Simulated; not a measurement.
# BiRbF6, a composed functional: a self-consistent calculation at fixed positions

Program: an electronic-structure code (development build), plane waves with its own PAW datasets. The cell is a known structure type with other elements put in, at an estimated volume, with no exact symmetry. It was generated, and needn't be a real material.

## Input

Lengths are in Å, energies in eV and positions fractional. Keys for the starting density, mixing and convergence are left out.

```yaml
crystal:
  lattice:
    - [3.71404421, 2.21940919, 2.68905894]
    - [-3.79839488, 2.25511525, 2.78251721]
    - [-0.01125274, -4.12918584, 2.44341872]
  atoms:
    - { symbol: Bi, position: [0.991374, 0.005571, 0.99974] }
    - { symbol: Rb, position: [0.498793, 0.500644, 0.496933] }
    - { symbol: F, position: [0.718076, 0.780698, 0.099139] }
    - { symbol: F, position: [0.107171, 0.715276, 0.784663] }
    - { symbol: F, position: [0.784439, 0.100404, 0.716881] }
    - { symbol: F, position: [0.286054, 0.217444, 0.901337] }
    - { symbol: F, position: [0.895451, 0.286089, 0.21474] }
    - { symbol: F, position: [0.207715, 0.902893, 0.27484] }
kpoints:
  mp_grid: { grid: [4, 4, 4], shift: [0.5, 0.5, 0.0] }
magnetization:
  spin_polarized: false
scf:
  occupations: { method: fermi_dirac, width: 0.0118 }
  lower_state_search: "off"
hamiltonian:
  pseudopotentials: { kind: paw }
  xc:
    exchange: { pbe: { weight: 1.0, kappa: 0.762, mu: 0.1423 } }
    correlation: { pbe: { weight: 1.0, beta: 0.0578 } }
basis:
  ecutwfc: 420
```

## Result

- Free energy: -20295.9783 eV per cell, -2536.9973 eV per atom (its zero depends on the PAW datasets)
- Energy extrapolated to zero smearing: -20295.9783 eV per cell
- Valence electrons: 66
- k-points at the start of the run: 32
- Spin: not polarised

Electrons near each atom are the smooth valence density's integral over a sphere (radii in Å: Bi 1.40, Rb 1.40, F 0.96). The spheres may overlap, only waves up to 11 Å⁻¹ are summed, and the values aren't ionic charges.

| Atom | Electrons |
|---|---|
| Bi 1 | 14.93 |
| Rb 2 | 7.45 |
| F 3 | 6.78 |
| F 4 | 6.77 |
| F 5 | 6.87 |
| F 6 | 6.76 |
| F 7 | 6.82 |
| F 8 | 6.86 |

Long-wave Fourier components of the smooth valence density, as its integral over the cell times exp(-iG·r), in electrons:

| h k l | d, Å | Re | Im |
|---|---|---|---|
| 0 1 0 | 5.182 | 15.0 | -0.43 |
| 1 0 0 | 5.051 | 15.2 | 0.54 |
| 0 0 1 | 4.743 | 15.5 | -0.16 |
| 1 -1 0 | 3.755 | 11.9 | 0.53 |
| 0 1 -1 | 3.699 | 11.8 | -0.24 |
| 1 0 -1 | 3.674 | 11.2 | 0.54 |
| 1 1 0 | 3.493 | 16.0 | 0.34 |
| 0 1 1 | 3.327 | 15.0 | -0.08 |
| 1 0 1 | 3.275 | 15.1 | -0.11 |
| 1 1 -1 | 3.040 | 11.0 | 0.04 |
| 1 -1 -1 | 2.956 | 11.2 | 0.76 |
| 1 -1 1 | 2.932 | 9.78 | -0.22 |
| 1 1 1 | 2.630 | -20.9 | -0.10 |
| 0 2 0 | 2.591 | -5.11 | -0.58 |

This state isn't known to be the ground state.
